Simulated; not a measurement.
# Ho2P2B8, r2SCAN: a self-consistent calculation at fixed positions

Program: an electronic-structure code (development build), plane waves with its own PAW datasets. The cell is a known structure type with other elements put in, at an estimated volume. It was generated, and needn't be a real material.

## Input

Lengths are in Å, energies in eV and positions fractional. Keys for the starting density, mixing and convergence are left out.

```yaml
crystal:
  lattice:
    - [-3.40679487, 3.40679487, 2.97578724]
    - [3.40679487, -3.40679487, 2.97578724]
    - [3.40679487, 3.40679487, -2.97578724]
  atoms:
    - { symbol: Ho, position: [0.0, 0.0, 0.0] }
    - { symbol: Ho, position: [0.75, 0.25, 0.5] }
    - { symbol: P, position: [0.5, 0.5, 0.0] }
    - { symbol: P, position: [0.25, 0.75, 0.5] }
    - { symbol: B, position: [0.5174, 0.3435, 0.1739] }
    - { symbol: B, position: [0.0935, 0.4196, 0.3261] }
    - { symbol: B, position: [0.1696, 0.3435, 0.8261] }
    - { symbol: B, position: [0.0935, 0.7674, 0.6739] }
    - { symbol: B, position: [0.2326, 0.9065, 0.3261] }
    - { symbol: B, position: [0.6565, 0.4826, 0.8261] }
    - { symbol: B, position: [0.5804, 0.9065, 0.6739] }
    - { symbol: B, position: [0.6565, 0.8304, 0.1739] }
kpoints:
  mp_grid: { grid: [4, 4, 4], shift: [0.0, 0.0, 0.0] }
magnetization:
  spin_polarized: false
scf:
  occupations: { method: fermi_dirac }
  lower_state_search: standard
hamiltonian:
  pseudopotentials: { kind: paw }
  xc: r2scan
basis:
  ecutwfc: 500
```

## Result

- Free energy: -25388.9935 eV per cell, -2115.7495 eV per atom (its zero depends on the PAW datasets)
- Energy extrapolated to zero smearing: -25388.6986 eV per cell
- Valence electrons: 76
- k-points at the start of the run: 36 (the crystal's symmetry wasn't imposed)
- Spin: not polarised

Electrons near each atom are the smooth valence density's integral over a sphere (radii in Å: Ho 1.40, P 1.39, B 1.15). The spheres may overlap, only waves up to 11 Å⁻¹ are summed, and the values aren't ionic charges.

| Atom | Electrons |
|---|---|
| Ho 1 | 19.67 |
| Ho 2 | 19.67 |
| P 3 | 7.59 |
| P 4 | 7.59 |
| B 5 | 3.28 |
| B 6 | 3.28 |
| B 7 | 3.28 |
| B 8 | 3.28 |
| B 9 | 3.28 |
| B 10 | 3.28 |
| B 11 | 3.28 |
| B 12 | 3.28 |

Long-wave Fourier components of the smooth valence density, as its integral over the cell times exp(-iG·r), in electrons:

| h k l | d, Å | Re | Im |
|---|---|---|---|
| 0 1 0 | 4.482 | 12.2 | -12.2 |
| 0 1 -1 | 4.482 | 12.2 | 12.2 |
| 1 0 0 | 4.482 | 12.2 | 12.2 |
| 1 0 -1 | 4.482 | 12.2 | -12.2 |
| 1 -1 1 | 3.407 | 37.0 | 0.01 |
| 1 -1 -1 | 3.407 | 37.0 | -0.01 |
| 0 1 1 | 2.712 | 9.08 | 9.11 |
| 0 1 -2 | 2.712 | 9.08 | -9.11 |
| 1 0 1 | 2.712 | 9.11 | -9.08 |
| 1 0 -2 | 2.712 | 9.11 | 9.08 |
| 1 -2 0 | 2.712 | 9.09 | -9.07 |
| 1 -2 1 | 2.712 | 9.09 | 9.07 |
| 2 -1 0 | 2.712 | 9.07 | -9.09 |
| 2 -1 -1 | 2.712 | 9.07 | 9.09 |

This state isn't known to be the ground state.
